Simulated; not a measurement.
# Al4Tb2Ge2Ni, a composed functional: a self-consistent calculation at fixed positions

Program: an electronic-structure code (development build), plane waves with its own PAW datasets. The cell is strained, with displaced atoms. It was generated, and needn't be a real material.

## Input

Lengths are in Å, energies in eV and positions fractional. Keys for the starting density, mixing and convergence are left out.

```yaml
crystal:
  lattice:
    - [0.007157, 4.041301, -0.009111]
    - [3.979333, 0.007157, -0.029989]
    - [2.063396, 2.045542, -9.545507]
  atoms:
    - { symbol: Al, position: [0.06047, 0.591971, 0.869501] }
    - { symbol: Al, position: [0.585375, 0.070055, 0.870545] }
    - { symbol: Al, position: [0.926142, 0.429679, 0.149824] }
    - { symbol: Al, position: [0.425007, 0.972151, 0.150296] }
    - { symbol: Tb, position: [0.178948, 0.237646, 0.65371] }
    - { symbol: Tb, position: [0.827446, 0.768834, 0.371832] }
    - { symbol: Ge, position: [0.3437, 0.30491, 0.351865] }
    - { symbol: Ge, position: [0.658677, 0.662281, 0.694147] }
    - { symbol: Ni, position: [0.024969, 0.030443, 0.00638] }
kpoints:
  mp_grid: { grid: [5, 5, 2], shift: [0.0, 0.0, 0.5] }
magnetization:
  spin_polarized: false
scf:
  occupations: { method: methfessel_paxton, width: 0.1802 }
  lower_state_search: "off"
hamiltonian:
  pseudopotentials: { kind: paw }
  xc: { exchange: { pbe: 0.79, b88: 0.21 }, correlation: pbesol }
basis:
  ecutwfc: 420
```

## Result

- Free energy: -36531.8705 eV per cell, -4059.0967 eV per atom (its zero depends on the PAW datasets)
- Energy extrapolated to zero smearing: -36531.8752 eV per cell
- Valence electrons: 96
- k-points at the start of the run: 25
- Spin: not polarised

Electrons near each atom are the smooth valence density's integral over a sphere (radii in Å: Al 1.40, Tb 1.40, Ge 1.40, Ni 1.38). The spheres may overlap, only waves up to 11 Å⁻¹ are summed, and the values aren't ionic charges.

| Atom | Electrons |
|---|---|
| Al 1 | 2.50 |
| Al 2 | 2.49 |
| Al 3 | 2.38 |
| Al 4 | 2.37 |
| Tb 5 | 17.14 |
| Tb 6 | 17.07 |
| Ge 7 | 13.21 |
| Ge 8 | 13.31 |
| Ni 9 | 18.24 |

Long-wave Fourier components of the smooth valence density, as its integral over the cell times exp(-iG·r), in electrons:

| h k l | d, Å | Re | Im |
|---|---|---|---|
| 0 0 1 | 9.525 | -11.2 | 2.54 |
| 0 0 2 | 4.763 | -3.72 | 3.58 |
| 1 0 1 | 3.957 | 15.8 | -2.37 |
| 1 0 0 | 3.950 | 15.6 | -2.40 |
| 0 1 1 | 3.907 | 21.2 | -5.06 |
| 0 1 0 | 3.883 | 8.31 | -4.10 |
| 1 0 2 | 3.416 | 9.63 | -5.04 |
| 1 0 -1 | 3.402 | 10.2 | -0.34 |
| 0 1 2 | 3.395 | 9.01 | -3.10 |
| 0 1 -1 | 3.349 | 13.5 | 1.59 |
| 0 0 3 | 3.175 | 50.9 | -14.8 |
| 1 1 1 | 2.840 | 50.4 | -8.24 |
| 1 -1 0 | 2.830 | 50.8 | -1.75 |
| 1 0 3 | 2.778 | 21.7 | -4.42 |

This state isn't known to be the ground state.
